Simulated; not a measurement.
# Pr2Ti2S2O5, PBE: a self-consistent calculation at fixed positions

Program: an electronic-structure code (development build), plane waves with its own PAW datasets. The cell is strained, with displaced atoms. It was generated, and needn't be a real material.

## Input

Lengths are in Å, energies in eV and positions fractional. Keys for the starting density, mixing and convergence are left out.

```yaml
crystal:
  lattice:
    - [-0.039603, 3.894804, 0.004219]
    - [3.864394, -0.039603, -0.031613]
    - [2.00646, 1.915046, -11.548528]
  atoms:
    - { symbol: Pr, position: [0.334644, 0.334634, 0.331894] }
    - { symbol: Pr, position: [0.665439, 0.664546, 0.671576] }
    - { symbol: Ti, position: [0.07782, 0.081127, 0.845071] }
    - { symbol: Ti, position: [0.916586, 0.921337, 0.160031] }
    - { symbol: S, position: [0.201007, 0.199674, 0.597933] }
    - { symbol: S, position: [0.795942, 0.788265, 0.413698] }
    - { symbol: O, position: [0.594739, 0.087006, 0.812668] }
    - { symbol: O, position: [0.083005, 0.597416, 0.803429] }
    - { symbol: O, position: [0.395033, 0.88781, 0.187702] }
    - { symbol: O, position: [0.900105, 0.408042, 0.192094] }
    - { symbol: O, position: [0.00699, 0.995686, 0.001035] }
kpoints:
  mp_grid: { grid: [5, 5, 2], shift: [0.5, 0.0, 0.0] }
magnetization:
  spin_polarized: false
scf:
  occupations: { method: fermi_dirac }
  lower_state_search: "off"
hamiltonian:
  pseudopotentials: { kind: paw }
  xc: pbe
basis:
  ecutwfc: 420
```

## Result

- Free energy: -23527.7736 eV per cell, -2138.8885 eV per atom (its zero depends on the PAW datasets)
- Energy extrapolated to zero smearing: -23527.2984 eV per cell
- Valence electrons: 92
- k-points at the start of the run: 26
- Spin: not polarised

Electrons near each atom are the smooth valence density's integral over a sphere (radii in Å: Pr 1.40, Ti 1.40, S 1.32, O 0.95). The spheres may overlap, only waves up to 11 Å⁻¹ are summed, and the values aren't ionic charges.

| Atom | Electrons |
|---|---|
| Pr 1 | 10.40 |
| Pr 2 | 10.43 |
| Ti 3 | 11.84 |
| Ti 4 | 11.83 |
| S 5 | 5.43 |
| S 6 | 5.41 |
| O 7 | 5.71 |
| O 8 | 5.72 |
| O 9 | 5.71 |
| O 10 | 5.72 |
| O 11 | 5.73 |

Long-wave Fourier components of the smooth valence density, as its integral over the cell times exp(-iG·r), in electrons:

| h k l | d, Å | Re | Im |
|---|---|---|---|
| 0 0 1 | 11.534 | 5.82 | 0.29 |
| 0 0 2 | 5.767 | -25.5 | -0.11 |
| 0 0 3 | 3.845 | -13.4 | -0.27 |
| 1 0 0 | 3.841 | 14.7 | 0.24 |
| 1 0 1 | 3.839 | 13.8 | 0.07 |
| 0 1 1 | 3.821 | 14.9 | 0.53 |
| 0 1 0 | 3.800 | 14.0 | 0.88 |
| 1 0 -1 | 3.477 | 14.4 | -0.24 |
| 0 1 2 | 3.475 | 15.8 | -0.14 |
| 1 0 2 | 3.471 | 13.4 | -0.46 |
| 0 1 -1 | 3.430 | 14.4 | -0.27 |
| 0 1 3 | 2.986 | -6.20 | 0.01 |
| 1 0 -2 | 2.979 | -6.67 | -0.29 |
| 1 0 3 | 2.973 | -6.62 | -0.90 |

This state isn't known to be the ground state.
